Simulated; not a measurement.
# SnPd2Tb, HSE06: a self-consistent calculation at fixed positions

Program: an electronic-structure code (development build), plane waves with its own PAW datasets. The cell matches entry 1523488 of the Crystallography Open Database, at 1.016 times its volume per atom.

## Input

Lengths are in Å, energies in eV and positions fractional. Keys for the starting density, mixing and convergence are left out.

```yaml
crystal:
  lattice:
    - [0.0, 3.385889, 3.385889]
    - [3.385889, 0.0, 3.385889]
    - [3.385889, 3.385889, 0.0]
  atoms:
    - { symbol: Sn, position: [0.0, 0.0, 0.0] }
    - { symbol: Pd, position: [0.25, 0.25, 0.25] }
    - { symbol: Pd, position: [0.75, 0.75, 0.75] }
    - { symbol: Tb, position: [0.5, 0.5, 0.5] }
kpoints:
  mp_grid: { grid: [3, 3, 3], shift: [0, 0, 0] }
magnetization:
  spin_polarized: false
scf:
  occupations: { method: fermi_dirac, width: 0.0203 }
hamiltonian:
  pseudopotentials: { kind: paw }
  xc: hse06
basis:
  ecutwfc: 420
```

## Result

The hybrid ran on the mesh above. Its free energy and density were then corrected to a 5×5×5 mesh, by adding the change that a PBE run showed between the two meshes.

- Free energy: -29921.1548 eV per cell, -7480.2887 eV per atom (its zero depends on the PAW datasets)
- Valence electrons: 69
- Spin: not polarised

Electrons near each atom are the smooth valence density's integral over a sphere (radii in Å: Sn 1.40, Pd 1.40, Tb 1.40). The spheres may overlap, only waves up to 11 Å⁻¹ are summed, and the values aren't ionic charges.

| Atom | Electrons |
|---|---|
| Sn 1 | 12.30 |
| Pd 2 | 17.35 |
| Pd 3 | 17.35 |
| Tb 4 | 16.75 |

Long-wave Fourier components of the smooth valence density, as its integral over the cell times exp(-iG·r), in electrons:

| h k l | d, Å | Re | Im |
|---|---|---|---|
| 0 1 0 | 3.910 | -3.74 | 0.00 |
| 1 0 0 | 3.910 | -3.74 | 0.00 |
| 0 0 1 | 3.910 | -3.75 | 0.00 |
| 1 1 1 | 3.910 | -3.74 | 0.00 |
| 0 1 1 | 3.386 | -4.06 | 0.00 |
| 1 0 1 | 3.386 | -4.06 | 0.00 |
| 1 1 0 | 3.386 | -4.06 | 0.00 |
| 0 1 -1 | 2.394 | 34.6 | 0.00 |
| 1 0 -1 | 2.394 | 34.6 | 0.00 |
| 1 -1 0 | 2.394 | 34.7 | 0.00 |
| 1 1 2 | 2.394 | 34.6 | 0.00 |
| 1 2 1 | 2.394 | 34.7 | 0.00 |
| 2 1 1 | 2.394 | 34.7 | 0.00 |
| 0 1 2 | 2.042 | -2.47 | 0.00 |

This state isn't known to be the ground state.
